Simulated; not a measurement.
# Sn6NiLa2, PBE: a self-consistent calculation at fixed positions

Program: an electronic-structure code (development build), plane waves with its own PAW datasets. The cell is a known structure type with other elements put in, then strained and with its atoms displaced. It was generated, and needn't be a real material.

## Input

Lengths are in Å, energies in eV and positions fractional. Keys for the starting density, mixing and convergence are left out.

```yaml
crystal:
  lattice:
    - [4.35439, -0.011077, -0.001428]
    - [2.205882, -11.367655, -0.026094]
    - [0.00145, -0.009948, -4.422391]
  atoms:
    - { symbol: Sn, position: [0.702423, 0.596671, 0.492835] }
    - { symbol: Sn, position: [0.299913, 0.402324, 0.501026] }
    - { symbol: Sn, position: [0.063159, 0.853568, 0.491482] }
    - { symbol: Sn, position: [0.933449, 0.146242, 0.511247] }
    - { symbol: Sn, position: [0.429624, 0.144071, 0.999969] }
    - { symbol: Sn, position: [0.574147, 0.856121, 0.008252] }
    - { symbol: Ni, position: [0.496351, 0.996706, 0.50588] }
    - { symbol: La, position: [0.176718, 0.642992, 0.985816] }
    - { symbol: La, position: [0.809668, 0.361573, 0.982555] }
kpoints:
  mp_grid: { grid: [4, 2, 4], shift: [0.5, 0.5, 0.0] }
magnetization:
  spin_polarized: false
scf:
  occupations: { method: fermi_dirac }
  lower_state_search: "off"
hamiltonian:
  pseudopotentials: { kind: paw }
  xc: pbe
basis:
  ecutwfc: 420
```

## Result

- Free energy: -54489.1047 eV per cell, -6054.3450 eV per atom (its zero depends on the PAW datasets)
- Energy extrapolated to zero smearing: -54489.0621 eV per cell
- Valence electrons: 124
- k-points at the start of the run: 16
- Spin: not polarised

Electrons near each atom are the smooth valence density's integral over a sphere (radii in Å: Sn 1.40, Ni 1.38, La 1.40). The spheres may overlap, only waves up to 11 Å⁻¹ are summed, and the values aren't ionic charges.

| Atom | Electrons |
|---|---|
| Sn 1 | 12.39 |
| Sn 2 | 12.39 |
| Sn 3 | 12.27 |
| Sn 4 | 12.25 |
| Sn 5 | 12.24 |
| Sn 6 | 12.27 |
| Ni 7 | 17.65 |
| La 8 | 8.35 |
| La 9 | 8.35 |

Long-wave Fourier components of the smooth valence density, as its integral over the cell times exp(-iG·r), in electrons:

| h k l | d, Å | Re | Im |
|---|---|---|---|
| 0 1 0 | 11.362 | 15.5 | 0.48 |
| 0 2 0 | 5.681 | 9.65 | 0.83 |
| 0 0 1 | 4.422 | -23.6 | 1.14 |
| 1 1 0 | 4.281 | -16.6 | -0.05 |
| 1 0 0 | 4.272 | -16.3 | 0.34 |
| 0 1 1 | 4.127 | -4.38 | -0.28 |
| 0 1 -1 | 4.115 | -7.97 | -0.06 |
| 0 3 0 | 3.787 | -5.64 | 0.55 |
| 1 2 0 | 3.783 | -11.9 | -1.06 |
| 1 -1 0 | 3.767 | -9.67 | -0.73 |
| 0 2 1 | 3.497 | -21.4 | -0.33 |
| 0 2 -1 | 3.482 | -23.3 | -0.90 |
| 1 3 0 | 3.152 | -25.3 | -1.53 |
| 1 -2 0 | 3.136 | -23.7 | 0.77 |

This state isn't known to be the ground state.
